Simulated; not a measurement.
# Tl2Cl6Co2, PBE: a self-consistent calculation at fixed positions

Program: an electronic-structure code (development build), plane waves with its own PAW datasets. The cell is a known structure type with other elements put in, then strained and with its atoms displaced. It was generated, and needn't be a real material.

## Input

Lengths are in Å, energies in eV and positions fractional. Keys for the starting density, mixing and convergence are left out.

```yaml
crystal:
  lattice:
    - [6.775017, -0.053202, 0.029761]
    - [-3.433582, 5.875535, -0.042612]
    - [0.025273, -0.027191, 5.84057]
  atoms:
    - { symbol: Tl, position: [0.303954, 0.637965, 0.756475] }
    - { symbol: Tl, position: [0.639439, 0.311747, 0.274533] }
    - { symbol: Cl, position: [0.172071, 0.838442, 0.242] }
    - { symbol: Cl, position: [0.315241, 0.172682, 0.739947] }
    - { symbol: Cl, position: [0.159806, 0.337402, 0.268805] }
    - { symbol: Cl, position: [0.864704, 0.169741, 0.752226] }
    - { symbol: Cl, position: [0.691952, 0.843345, 0.237331] }
    - { symbol: Cl, position: [0.856922, 0.700971, 0.782295] }
    - { symbol: Co, position: [0.005918, 0.012043, 0.018321] }
    - { symbol: Co, position: [0.995664, 0.005833, 0.524754] }
kpoints:
  mp_grid: { grid: [3, 3, 3], shift: [0.5, 0.0, 0.5] }
magnetization:
  spin_polarized: false
scf:
  occupations: { method: fermi_dirac, width: 0.0494 }
  lower_state_search: "off"
hamiltonian:
  pseudopotentials: { kind: paw }
  xc: pbe
basis:
  ecutwfc: 420
```

## Result

- Free energy: -39623.6292 eV per cell, -3962.3629 eV per atom (its zero depends on the PAW datasets)
- Energy extrapolated to zero smearing: -39623.5728 eV per cell
- Valence electrons: 102
- k-points at the start of the run: 14
- Spin: not polarised

Electrons near each atom are the smooth valence density's integral over a sphere (radii in Å: Tl 1.40, Cl 1.28, Co 1.39). The spheres may overlap, only waves up to 11 Å⁻¹ are summed, and the values aren't ionic charges.

| Atom | Electrons |
|---|---|
| Tl 1 | 11.11 |
| Tl 2 | 11.09 |
| Cl 3 | 6.19 |
| Cl 4 | 6.25 |
| Cl 5 | 6.22 |
| Cl 6 | 6.30 |
| Cl 7 | 6.24 |
| Cl 8 | 6.25 |
| Co 9 | 16.71 |
| Co 10 | 16.69 |

Long-wave Fourier components of the smooth valence density, as its integral over the cell times exp(-iG·r), in electrons:

| h k l | d, Å | Re | Im |
|---|---|---|---|
| 1 -1 0 | 5.902 | 28.5 | 2.42 |
| 0 1 0 | 5.848 | 27.0 | -3.29 |
| 0 0 1 | 5.840 | -0.15 | 0.64 |
| 1 0 0 | 5.823 | 29.5 | -3.07 |
| 1 -1 1 | 4.177 | -7.72 | 2.04 |
| 0 1 -1 | 4.152 | 7.62 | 4.63 |
| 1 0 1 | 4.129 | 9.65 | 3.75 |
| 1 -1 -1 | 4.126 | 9.14 | -1.52 |
| 1 0 -1 | 4.118 | -7.09 | -4.90 |
| 0 1 1 | 4.113 | -6.46 | 1.77 |
| 1 -2 0 | 3.402 | 33.6 | 0.36 |
| 2 -1 0 | 3.387 | 33.9 | 6.01 |
| 1 1 0 | 3.357 | 32.9 | 4.26 |
| 1 -2 1 | 2.956 | -1.43 | 0.69 |

This state isn't known to be the ground state.
